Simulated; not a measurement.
# TiO3Y, PBE +U: a self-consistent calculation at fixed positions

Program: an electronic-structure code (development build), plane waves with its own PAW datasets. The cell is a known structure type with other elements put in, at an estimated volume. It was generated, and needn't be a real material.

## Input

Lengths are in Å, energies in eV and positions fractional. Keys for the starting density, mixing and convergence are left out.

```yaml
crystal:
  lattice:
    - [4.13613706, 0.0, 0.0]
    - [0.0, 4.13613706, 0.0]
    - [0.0, 0.0, 4.13613706]
  atoms:
    - { symbol: Ti, position: [0.0, 0.0, 0.0], spin: 1.0 }
    - { symbol: O, position: [0.5, 0.0, 0.0] }
    - { symbol: O, position: [0.0, 0.5, 0.0] }
    - { symbol: O, position: [0.0, 0.0, 0.5] }
    - { symbol: "Y", position: [0.5, 0.5, 0.5] }
kpoints:
  mp_grid: { grid: [4, 4, 4], shift: [0.0, 0.0, 0.0] }
magnetization:
  spin_polarized: true
scf:
  occupations: { method: fermi_dirac, width: 0.0625 }
hamiltonian:
  pseudopotentials: { kind: paw }
  xc: pbe
  hubbard:
    projectors: all-electron-ortho-atomic
    sites: [{ species: Ti, l: d, u_eff: 3.15 }]
basis:
  ecutwfc: 420
```

## Result

- Free energy: -8054.4315 eV per cell, -1610.8863 eV per atom (its zero depends on the PAW datasets)
- Energy extrapolated to zero smearing: -8054.4277 eV per cell
- Valence electrons: 41
- k-points at the start of the run: 36 (the crystal's symmetry wasn't imposed)
- Spin: collinear
- Total spin moment of the cell: about 0.9 μB

Electrons near each atom are the smooth valence density's integral over a sphere (radii in Å: Ti 1.40, O 0.95, Y 1.40). The spheres may overlap, only waves up to 11 Å⁻¹ are summed, and the values aren't ionic charges. The spin moments are the program's own, from other spheres that don't overlap.

| Atom | Electrons | Spin moment, μB |
|---|---|---|
| Ti 1 | 11.31 | 0.66 |
| O 2 | 5.64 | -0.01 |
| O 3 | 5.64 | 0.00 |
| O 4 | 5.64 | -0.01 |
| Y 5 | 8.45 | 0.03 |

Eigenvalues of the Hubbard occupation matrices (spin up; spin down):

- Ti 1 3d: 0.11 0.12 0.22 0.23 0.91; 0.08 0.10 0.10 0.21 0.21

Long-wave Fourier components of the smooth valence density, as the integral over the cell of the density times exp(-iG·r), in electrons:

| h k l | d, Å | Re | Im |
|---|---|---|---|
| 0 0 1 | 4.136 | 7.25 | 0.00 |
| 0 1 0 | 4.136 | 7.18 | 0.00 |
| 1 0 0 | 4.136 | 7.25 | 0.00 |
| 0 1 1 | 2.925 | 7.58 | 0.00 |
| 0 1 -1 | 2.925 | 7.58 | 0.00 |
| 1 0 1 | 2.925 | 7.50 | 0.00 |
| 1 0 -1 | 2.925 | 7.70 | 0.00 |
| 1 1 0 | 2.925 | 7.58 | 0.00 |
| 1 -1 0 | 2.925 | 7.58 | 0.00 |
| 1 1 1 | 2.388 | -9.25 | 0.00 |
| 1 1 -1 | 2.388 | -9.14 | 0.00 |
| 1 -1 1 | 2.388 | -9.25 | 0.00 |
| 1 -1 -1 | 2.388 | -9.14 | 0.00 |
| 0 0 2 | 2.068 | 17.6 | 0.00 |

This state isn't known to be the ground state.
